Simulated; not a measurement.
# Tb4Zn4P6, PBE: a self-consistent calculation at fixed positions

Program: an electronic-structure code (development build), plane waves with its own PAW datasets. The cell is a crystal's, with a point defect. It was generated, and needn't be a real material.

## Input

Lengths are in Å, energies in eV and positions fractional. Keys for the starting density, mixing and convergence are left out.

```yaml
crystal:
  lattice:
    - [0.019628, 4.011426, -0.017803]
    - [7.646079, -1.968498, 0.002694]
    - [-0.958785, 2.041104, -9.124295]
  atoms:
    - { symbol: Tb, position: [0.282524, 0.87916, 0.336067] }
    - { symbol: Zn, position: [0.720086, 0.118628, 0.66355] }
    - { symbol: Tb, position: [0.382921, 0.741475, 0.949723] }
    - { symbol: Tb, position: [0.614767, 0.281201, 0.032659] }
    - { symbol: Zn, position: [0.053094, 0.750454, 0.680017] }
    - { symbol: Zn, position: [0.929612, 0.25406, 0.319855] }
    - { symbol: Zn, position: [0.440618, 0.485946, 0.63442] }
    - { symbol: Tb, position: [0.595678, 0.524783, 0.356425] }
    - { symbol: P, position: [0.040967, 0.026063, 0.875635] }
    - { symbol: P, position: [0.910651, 0.953117, 0.124052] }
    - { symbol: P, position: [0.172202, 0.507036, 0.209703] }
    - { symbol: P, position: [0.823585, 0.490688, 0.800495] }
    - { symbol: P, position: [0.395894, 0.218881, 0.446879] }
    - { symbol: P, position: [0.611722, 0.766827, 0.545948] }
kpoints:
  mp_grid: { grid: [5, 3, 2], shift: [0.5, 0.0, 0.0] }
magnetization:
  spin_polarized: false
scf:
  occupations: { method: fermi_dirac }
  lower_state_search: "off"
hamiltonian:
  pseudopotentials: { kind: paw }
  xc: pbe
basis:
  ecutwfc: 420
```

## Result

- Free energy: -57572.8396 eV per cell, -4112.3457 eV per atom (its zero depends on the PAW datasets)
- Energy extrapolated to zero smearing: -57571.2687 eV per cell
- Valence electrons: 154
- k-points at the start of the run: 16
- Spin: not polarised

Electrons near each atom are the smooth valence density's integral over a sphere (radii in Å: Tb 1.40, Zn 1.40, P 1.39). The spheres may overlap, only waves up to 11 Å⁻¹ are summed, and the values aren't ionic charges.

| Atom | Electrons |
|---|---|
| Tb 1 | 16.93 |
| Zn 2 | 10.85 |
| Tb 3 | 16.85 |
| Tb 4 | 16.83 |
| Zn 5 | 11.49 |
| Zn 6 | 11.67 |
| Zn 7 | 11.47 |
| Tb 8 | 17.59 |
| P 9 | 4.42 |
| P 10 | 4.50 |
| P 11 | 4.99 |
| P 12 | 4.59 |
| P 13 | 4.80 |
| P 14 | 4.88 |

Long-wave Fourier components of the smooth valence density, as its integral over the cell times exp(-iG·r), in electrons:

| h k l | d, Å | Re | Im |
|---|---|---|---|
| 0 0 1 | 9.116 | -8.79 | -9.24 |
| 0 1 0 | 7.613 | -11.1 | 6.83 |
| 0 1 -1 | 6.171 | 15.3 | -4.99 |
| 0 1 1 | 5.563 | -4.64 | -0.82 |
| 0 0 2 | 4.558 | -3.75 | 12.3 |
| 0 1 -2 | 4.105 | 10.4 | -2.00 |
| 1 0 0 | 3.818 | -24.5 | 1.96 |
| 1 -1 1 | 3.812 | -19.7 | 2.18 |
| 0 2 0 | 3.807 | -16.0 | 6.26 |
| 1 0 1 | 3.789 | -7.43 | 2.60 |
| 1 -1 0 | 3.758 | -14.8 | -6.85 |
| 0 1 2 | 3.741 | -12.3 | -3.68 |
| 0 2 -1 | 3.652 | -39.4 | 8.31 |
| 0 2 1 | 3.389 | -4.98 | -0.80 |

This state isn't known to be the ground state.
